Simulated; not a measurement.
# O8I4Bi4H4As, PBE: a self-consistent calculation at fixed positions

Program: an electronic-structure code (development build), plane waves with its own PAW datasets. The cell is a crystal's, with a point defect. It was generated, and needn't be a real material.

## Input

Lengths are in Å, energies in eV and positions fractional. Keys for the starting density, mixing and convergence are left out.

```yaml
crystal:
  lattice:
    - [5.182854, 0.168655, -0.074226]
    - [2.395951, -6.583486, 0.015874]
    - [0.142856, 0.087986, -10.917526]
  atoms:
    - { symbol: O, position: [0.257423, 0.014143, 0.001657] }
    - { symbol: O, position: [0.261112, 0.991879, 0.498455] }
    - { symbol: O, position: [0.753489, 7.3e-05, 0.244272] }
    - { symbol: O, position: [0.761522, 0.989958, 0.757195] }
    - { symbol: O, position: [0.760897, 0.002878, 0.995915] }
    - { symbol: O, position: [0.755306, 0.995991, 0.501092] }
    - { symbol: O, position: [0.247012, 0.000301, 0.236627] }
    - { symbol: O, position: [0.244521, 0.014274, 0.745782] }
    - { symbol: I, position: [0.742941, 0.510109, 0.378215] }
    - { symbol: I, position: [0.751121, 0.49903, 0.877962] }
    - { symbol: I, position: [0.250918, 0.506233, 0.120459] }
    - { symbol: I, position: [0.241833, 0.496479, 0.623211] }
    - { symbol: Bi, position: [0.063498, 0.863355, 0.373403] }
    - { symbol: Bi, position: [0.083279, 0.870526, 0.87696] }
    - { symbol: Bi, position: [0.91565, 0.139996, 0.125011] }
    - { symbol: Bi, position: [0.92478, 0.153806, 0.625853] }
    - { symbol: H, position: [0.399981, 0.211299, 0.376743] }
    - { symbol: H, position: [0.378642, 0.208821, 0.87342] }
    - { symbol: H, position: [0.609271, 0.795425, 0.118656] }
    - { symbol: H, position: [0.611431, 0.785577, 0.623581] }
    - { symbol: As, position: [0.451314, 0.093105, 0.078574] }
kpoints:
  mp_grid: { grid: [4, 3, 2], shift: [0.0, 0.0, 0.0] }
magnetization:
  spin_polarized: false
scf:
  occupations: { method: fermi_dirac, width: 0.0842 }
  lower_state_search: "off"
hamiltonian:
  pseudopotentials: { kind: paw }
  xc: pbe
basis:
  ecutwfc: 420
```

## Result

- Free energy: -89070.9029 eV per cell, -4241.4716 eV per atom (its zero depends on the PAW datasets)
- Energy extrapolated to zero smearing: -89070.7681 eV per cell
- Valence electrons: 195
- k-points at the start of the run: 14
- Spin: not polarised

Electrons near each atom are the smooth valence density's integral over a sphere (radii in Å: O 0.95, I 1.40, Bi 1.40, H 0.66, As 1.40). The spheres may overlap, only waves up to 11 Å⁻¹ are summed, and the values aren't ionic charges.

| Atom | Electrons |
|---|---|
| O 1 | 6.09 |
| O 2 | 5.54 |
| O 3 | 5.71 |
| O 4 | 5.57 |
| O 5 | 5.92 |
| O 6 | 5.59 |
| O 7 | 5.66 |
| O 8 | 5.60 |
| I 9 | 15.00 |
| I 10 | 15.01 |
| I 11 | 15.03 |
| I 12 | 14.99 |
| Bi 13 | 13.00 |
| Bi 14 | 13.11 |
| Bi 15 | 13.42 |
| Bi 16 | 12.91 |
| H 17 | 0.34 |
| H 18 | 0.41 |
| H 19 | 0.49 |
| H 20 | 0.32 |
| As 21 | 15.97 |

Long-wave Fourier components of the smooth valence density, as its integral over the cell times exp(-iG·r), in electrons:

| h k l | d, Å | Re | Im |
|---|---|---|---|
| 0 0 1 | 10.914 | 13.8 | -6.60 |
| 0 1 0 | 6.657 | 29.8 | -8.04 |
| 0 1 -1 | 5.721 | 12.0 | -1.32 |
| 0 1 1 | 5.647 | 9.91 | -12.7 |
| 0 0 2 | 5.457 | 9.19 | -11.6 |
| 1 0 0 | 4.926 | 26.3 | -2.76 |
| 1 1 0 | 4.726 | 25.1 | 2.37 |
| 1 0 1 | 4.543 | -10.9 | 2.84 |
| 1 0 -1 | 4.439 | -9.63 | -10.2 |
| 1 1 1 | 4.367 | -4.60 | 6.96 |
| 1 1 -1 | 4.307 | -11.3 | -1.02 |
| 0 1 -2 | 4.251 | 38.6 | 4.41 |
| 0 1 2 | 4.190 | -31.8 | -11.0 |
| 1 0 2 | 3.714 | -38.8 | 6.30 |

This state isn't known to be the ground state.
